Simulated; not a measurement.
# Rh2TbGe2, r2SCAN +U: a self-consistent calculation at fixed positions

Program: an electronic-structure code (development build), plane waves with its own PAW datasets. The cell matches entry 1537995 of the Crystallography Open Database, at 1.021 times its volume per atom.

## Input

Lengths are in Å, energies in eV and positions fractional. Keys for the starting density, mixing and convergence are left out.

```yaml
crystal:
  lattice:
    - [-2.07101232, 2.07101232, 5.18508189]
    - [2.07101232, -2.07101232, 5.18508189]
    - [2.07101232, 2.07101232, -5.18508189]
  atoms:
    - { symbol: Rh, position: [0.75, 0.25, 0.5], spin: 1.0 }
    - { symbol: Rh, position: [0.25, 0.75, 0.5], spin: 1.0 }
    - { symbol: Tb, position: [0.0, 0.0, 0.0], spin: 6.0 }
    - { symbol: Ge, position: [0.38, 0.38, 0.0] }
    - { symbol: Ge, position: [0.62, 0.62, 0.0] }
kpoints:
  mp_grid: { grid: [5, 5, 6], shift: [0.0, 0.0, 0.0] }
magnetization:
  spin_polarized: true
scf:
  occupations: { method: methfessel_paxton, width: 0.0392 }
hamiltonian:
  pseudopotentials: { kind: paw }
  xc: r2scan
  hubbard:
    projectors: all-electron-ortho-atomic
    sites: [{ species: Tb, l: f, u_eff: 4.03 }]
basis:
  ecutwfc: 500
```

## Result

- Free energy: -31397.8095 eV per cell, -6279.5619 eV per atom (its zero depends on the PAW datasets)
- Energy extrapolated to zero smearing: -31397.8095 eV per cell
- Valence electrons: 81
- k-points at the start of the run: 76 (the crystal's symmetry wasn't imposed)
- Spin: collinear
- Total spin moment of the cell: about 6.2 μB

Electrons near each atom are the smooth valence density's integral over a sphere (radii in Å: Rh 1.40, Tb 1.40, Ge 1.40). The spheres may overlap, only waves up to 11 Å⁻¹ are summed, and the values aren't ionic charges. The spin moments are the program's own, from other spheres that don't overlap.

| Atom | Electrons | Spin moment, μB |
|---|---|---|
| Rh 1 | 16.50 | 0.01 |
| Rh 2 | 16.50 | 0.01 |
| Tb 3 | 16.66 | 6.12 |
| Ge 4 | 13.43 | -0.01 |
| Ge 5 | 13.43 | -0.01 |

Eigenvalues of the Hubbard occupation matrices (spin up; spin down):

- Tb 3 4f: 1.00 1.00 1.00 1.00 1.00 1.00 1.00; 0.00 0.00 0.00 0.00 0.01 0.01 1.00

Long-wave Fourier components of the smooth valence density, as its integral over the cell times exp(-iG·r), in electrons:

| h k l | d, Å | Re | Im |
|---|---|---|---|
| 1 1 -1 | 5.185 | -11.9 | 0.00 |
| 0 1 0 | 3.846 | -2.47 | 0.00 |
| 0 1 -1 | 3.846 | -2.47 | 0.00 |
| 1 0 0 | 3.846 | -2.47 | 0.00 |
| 1 0 -1 | 3.846 | -2.47 | 0.00 |
| 0 0 1 | 2.929 | 9.21 | 0.00 |
| 1 -1 0 | 2.929 | 9.21 | 0.00 |
| 1 2 -2 | 2.654 | 21.8 | 0.00 |
| 1 2 -1 | 2.654 | 21.7 | 0.00 |
| 2 1 -2 | 2.654 | 21.7 | 0.00 |
| 2 1 -1 | 2.654 | 21.8 | 0.00 |
| 2 2 -2 | 2.592 | 11.0 | 0.00 |
| 0 2 -1 | 2.550 | 29.4 | 0.00 |
| 1 1 0 | 2.550 | 29.3 | 0.00 |

This state isn't known to be the ground state. An open f shell has many self-consistent states, and a run often ends in a higher one.
